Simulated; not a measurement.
# La4Fe4As4O4, PBE +U: a self-consistent calculation at fixed positions

Program: an electronic-structure code (development build), plane waves with its own PAW datasets. The cell matches entry 4107570 of the Crystallography Open Database, at 1.003 times its volume per atom.

## Input

Lengths are in Å, energies in eV and positions fractional. Keys for the starting density, mixing and convergence are left out.

```yaml
crystal:
  lattice:
    - [4.03886435, 0.0, 8.74855573]
    - [0.0, 4.03886435, 0.0]
    - [4.03886435, 0.0, -8.74855573]
  atoms:
    - { symbol: La, position: [0.19577, 0.25, 0.05423] }
    - { symbol: La, position: [0.69577, 0.25, 0.55423] }
    - { symbol: La, position: [0.30423, 0.75, 0.44577] }
    - { symbol: La, position: [0.80423, 0.75, 0.94577] }
    - { symbol: Fe, position: [0.125, 0.25, 0.625], spin: 4.0 }
    - { symbol: Fe, position: [0.625, 0.25, 0.125], spin: 4.0 }
    - { symbol: Fe, position: [0.375, 0.75, 0.875], spin: -4.0 }
    - { symbol: Fe, position: [0.875, 0.75, 0.375], spin: -4.0 }
    - { symbol: As, position: [0.4506, 0.25, 0.7994] }
    - { symbol: As, position: [0.9506, 0.25, 0.2994] }
    - { symbol: As, position: [0.0494, 0.75, 0.7006] }
    - { symbol: As, position: [0.5494, 0.75, 0.2006] }
    - { symbol: O, position: [0.375, 0.25, 0.375] }
    - { symbol: O, position: [0.875, 0.25, 0.875] }
    - { symbol: O, position: [0.125, 0.75, 0.125] }
    - { symbol: O, position: [0.625, 0.75, 0.625] }
kpoints:
  mp_grid: { grid: [3, 5, 3], shift: [0.0, 0.0, 0.0] }
magnetization:
  spin_polarized: true
scf:
  occupations: { method: gaussian, width: 0.1105 }
hamiltonian:
  pseudopotentials: { kind: paw }
  xc: pbe
  hubbard:
    projectors: all-electron-ortho-atomic
    sites: [{ species: Fe, l: d, u: 7.21, j: 0.85 }]
basis:
  ecutwfc: 420
```

## Result

- Free energy: -64623.8585 eV per cell, -4038.9912 eV per atom (its zero depends on the PAW datasets)
- Energy extrapolated to zero smearing: -64623.8508 eV per cell
- Valence electrons: 192
- k-points at the start of the run: 23 (the crystal's symmetry wasn't imposed)
- Spin: collinear
- Total spin moment of the cell: about 0.0 μB

Electrons near each atom are the smooth valence density's integral over a sphere (radii in Å: La 1.40, Fe 1.40, As 1.40, O 0.95). The spheres may overlap, only waves up to 11 Å⁻¹ are summed, and the values aren't ionic charges. The spin moments are the program's own, from other spheres that don't overlap.

| Atom | Electrons | Spin moment, μB |
|---|---|---|
| La 1 | 8.31 | 0.00 |
| La 2 | 8.31 | 0.00 |
| La 3 | 8.31 | 0.00 |
| La 4 | 8.31 | 0.00 |
| Fe 5 | 15.69 | 2.72 |
| Fe 6 | 15.69 | 2.72 |
| Fe 7 | 15.69 | -2.72 |
| Fe 8 | 15.69 | -2.72 |
| As 9 | 14.35 | 0.02 |
| As 10 | 14.35 | 0.02 |
| As 11 | 14.35 | -0.02 |
| As 12 | 14.35 | -0.02 |
| O 13 | 5.72 | 0.00 |
| O 14 | 5.72 | 0.00 |
| O 15 | 5.72 | 0.00 |
| O 16 | 5.72 | 0.00 |

Long-wave Fourier components of the smooth valence density, as its integral over the cell times exp(-iG·r), in electrons:

| h k l | d, Å | Re | Im |
|---|---|---|---|
| 1 0 -1 | 8.749 | -46.7 | 0.00 |
| 2 0 -2 | 4.374 | 54.0 | 0.00 |
| 0 0 2 | 3.667 | -20.3 | 0.00 |
| 1 1 -1 | 3.667 | 20.0 | 0.00 |
| 1 -1 -1 | 3.667 | -20.0 | 0.00 |
| 2 0 0 | 3.667 | 20.3 | 0.00 |
| 1 1 0 | 3.538 | 0.00 | -0.10 |
| 1 -1 0 | 3.538 | 0.00 | -0.10 |
| 1 1 -2 | 3.071 | 0.00 | 0.03 |
| 1 -1 -2 | 3.071 | 0.00 | 0.03 |
| 2 1 -1 | 3.071 | 0.00 | 0.13 |
| 2 -1 -1 | 3.071 | 0.00 | 0.13 |
| 1 0 -3 | 2.967 | 53.6 | 0.00 |
| 2 1 -2 | 2.967 | -53.3 | 0.00 |

This state isn't known to be the ground state.
